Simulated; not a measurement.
# Ti6C4Al2, a composed functional: a self-consistent calculation at fixed positions

Program: an electronic-structure code (development build), plane waves with its own PAW datasets. The cell matches entry 7221324 of the Crystallography Open Database, at 1.040 times its volume per atom.

## Input

Lengths are in Å, energies in eV and positions fractional. Keys for the starting density, mixing and convergence are left out.

```yaml
crystal:
  lattice:
    - [1.556411, 2.695783, 0.0]
    - [-1.556411, 2.695783, 0.0]
    - [0.0, 0.0, 18.978891]
  atoms:
    - { symbol: Ti, position: [0.0, 0.0, 0.0] }
    - { symbol: Ti, position: [0.0, 0.0, 0.5] }
    - { symbol: C, position: [0.3333, 0.3334, 0.5701] }
    - { symbol: C, position: [0.6666, 0.6667, 0.0701] }
    - { symbol: C, position: [0.3333, 0.3334, 0.9299] }
    - { symbol: C, position: [0.6667, 0.6667, 0.4299] }
    - { symbol: Ti, position: [0.3333, 0.3334, 0.129] }
    - { symbol: Ti, position: [0.6666, 0.6667, 0.629] }
    - { symbol: Ti, position: [0.3333, 0.3334, 0.371] }
    - { symbol: Ti, position: [0.6667, 0.6667, 0.871] }
    - { symbol: Al, position: [0.0, 0.0, 0.25] }
    - { symbol: Al, position: [0.0, 0.0, 0.75] }
kpoints:
  mp_grid: { grid: [7, 7, 1], shift: [0.0, 0.0, 0.0] }
magnetization:
  spin_polarized: false
scf:
  occupations: { method: gaussian, width: 0.0255 }
  lower_state_search: "off"
hamiltonian:
  pseudopotentials: { kind: paw }
  xc: { exchange: r2scan, correlation: pbesol }
basis:
  ecutwfc: 500
```

## Result

- Free energy: -17153.3770 eV per cell, -1429.4481 eV per atom (its zero depends on the PAW datasets)
- Energy extrapolated to zero smearing: -17153.3761 eV per cell
- Valence electrons: 94
- k-points at the start of the run: 16
- Spin: not polarised

Electrons near each atom are the smooth valence density's integral over a sphere (radii in Å: Ti 1.40, C 1.06, Al 1.40). The spheres may overlap, only waves up to 11 Å⁻¹ are summed, and the values aren't ionic charges.

| Atom | Electrons |
|---|---|
| Ti 1 | 11.22 |
| Ti 2 | 11.22 |
| C 3 | 3.98 |
| C 4 | 3.98 |
| C 5 | 3.98 |
| C 6 | 3.98 |
| Ti 7 | 11.15 |
| Ti 8 | 11.15 |
| Ti 9 | 11.15 |
| Ti 10 | 11.15 |
| Al 11 | 2.04 |
| Al 12 | 2.04 |

Long-wave Fourier components of the smooth valence density, as its integral over the cell times exp(-iG·r), in electrons:

| h k l | d, Å | Re | Im |
|---|---|---|---|
| 0 0 2 | 9.489 | 24.9 | 0.00 |
| 0 0 4 | 4.745 | -18.3 | 0.00 |
| 0 0 6 | 3.163 | 9.32 | 0.00 |
| 1 1 0 | 2.696 | -3.66 | 0.00 |
| 1 0 0 | 2.696 | -3.66 | 0.00 |
| 0 1 0 | 2.696 | -3.67 | 0.01 |
| 1 1 1 | 2.669 | 13.3 | 0.00 |
| 1 1 -1 | 2.669 | -13.3 | 0.00 |
| 1 0 1 | 2.669 | -13.3 | 0.00 |
| 1 0 -1 | 2.669 | 13.3 | 0.00 |
| 0 1 1 | 2.669 | -13.3 | 0.00 |
| 0 1 -1 | 2.669 | 13.3 | 0.00 |
| 1 1 2 | 2.593 | 10.3 | 0.00 |
| 1 1 -2 | 2.593 | 10.3 | 0.00 |

This state isn't known to be the ground state.
